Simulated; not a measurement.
# C10Mg5, PBE: a self-consistent calculation at fixed positions

Program: an electronic-structure code (development build), plane waves with its own PAW datasets. The cell is a known structure type with other elements put in, then strained and with its atoms displaced. It was generated, and needn't be a real material.

## Input

Lengths are in Å, energies in eV and positions fractional. Keys for the starting density, mixing and convergence are left out.

```yaml
crystal:
  lattice:
    - [2.781119, 0.025105, -0.073015]
    - [-1.368818, 2.366377, 0.108487]
    - [-1.971856, 1.450367, 22.733952]
  atoms:
    - { symbol: C, position: [0.335205, 0.580818, 0.047107] }
    - { symbol: C, position: [0.676544, 0.332638, 0.950946] }
    - { symbol: Mg, position: [0.09435, 0.073582, 0.98614] }
    - { symbol: C, position: [0.011362, 0.841883, 0.248966] }
    - { symbol: C, position: [0.937659, 0.115211, 0.743738] }
    - { symbol: C, position: [0.73961, 0.193874, 0.353111] }
    - { symbol: C, position: [0.233114, 0.774698, 0.646646] }
    - { symbol: Mg, position: [0.443121, 0.485216, 0.401249] }
    - { symbol: Mg, position: [0.503713, 0.425667, 0.599674] }
    - { symbol: C, position: [0.095995, 0.817789, 0.453888] }
    - { symbol: C, position: [0.804007, 0.144404, 0.549027] }
    - { symbol: C, position: [0.777654, 0.291306, 0.150599] }
    - { symbol: C, position: [0.228779, 0.72472, 0.840745] }
    - { symbol: Mg, position: [0.386184, 0.652757, 0.200307] }
    - { symbol: Mg, position: [0.613804, 0.393946, 0.798396] }
kpoints:
  mp_grid: { grid: [7, 7, 1], shift: [0.5, 0.0, 0.5] }
magnetization:
  spin_polarized: false
scf:
  occupations: { method: fermi_dirac }
  lower_state_search: "off"
hamiltonian:
  pseudopotentials: { kind: paw }
  xc: pbe
basis:
  ecutwfc: 420
```

## Result

- Free energy: -12068.5244 eV per cell, -804.5683 eV per atom (its zero depends on the PAW datasets)
- Energy extrapolated to zero smearing: -12068.3766 eV per cell
- Valence electrons: 90
- k-points at the start of the run: 25
- Spin: not polarised

Electrons near each atom are the smooth valence density's integral over a sphere (radii in Å: C 1.06, Mg 1.40). The spheres may overlap, only waves up to 11 Å⁻¹ are summed, and the values aren't ionic charges.

| Atom | Electrons |
|---|---|
| C 1 | 3.25 |
| C 2 | 3.69 |
| Mg 3 | 11.44 |
| C 4 | 3.43 |
| C 5 | 3.33 |
| C 6 | 3.43 |
| C 7 | 3.46 |
| Mg 8 | 10.99 |
| Mg 9 | 11.13 |
| C 10 | 3.37 |
| C 11 | 3.40 |
| C 12 | 3.43 |
| C 13 | 3.55 |
| Mg 14 | 11.19 |
| Mg 15 | 11.21 |

Long-wave Fourier components of the smooth valence density, as its integral over the cell times exp(-iG·r), in electrons:

| h k l | d, Å | Re | Im |
|---|---|---|---|
| 0 0 1 | 22.619 | -0.67 | 1.16 |
| 0 0 2 | 11.309 | 0.01 | 0.98 |
| 0 0 3 | 7.540 | -0.37 | 1.89 |
| 0 0 4 | 5.655 | 0.94 | 3.34 |
| 0 0 5 | 4.524 | 42.0 | 3.78 |
| 0 0 6 | 3.770 | -0.83 | 4.48 |
| 0 0 7 | 3.231 | -1.44 | 4.56 |
| 0 0 8 | 2.827 | -1.69 | 5.08 |
| 0 0 9 | 2.513 | -2.69 | 3.95 |
| 1 0 0 | 2.417 | -12.7 | -4.46 |
| 1 0 -1 | 2.416 | 15.4 | -2.37 |
| 1 0 1 | 2.390 | 3.29 | -2.33 |
| 1 0 -2 | 2.389 | 8.39 | -5.35 |
| 1 -1 -1 | 2.382 | -15.5 | -0.79 |

This state isn't known to be the ground state.
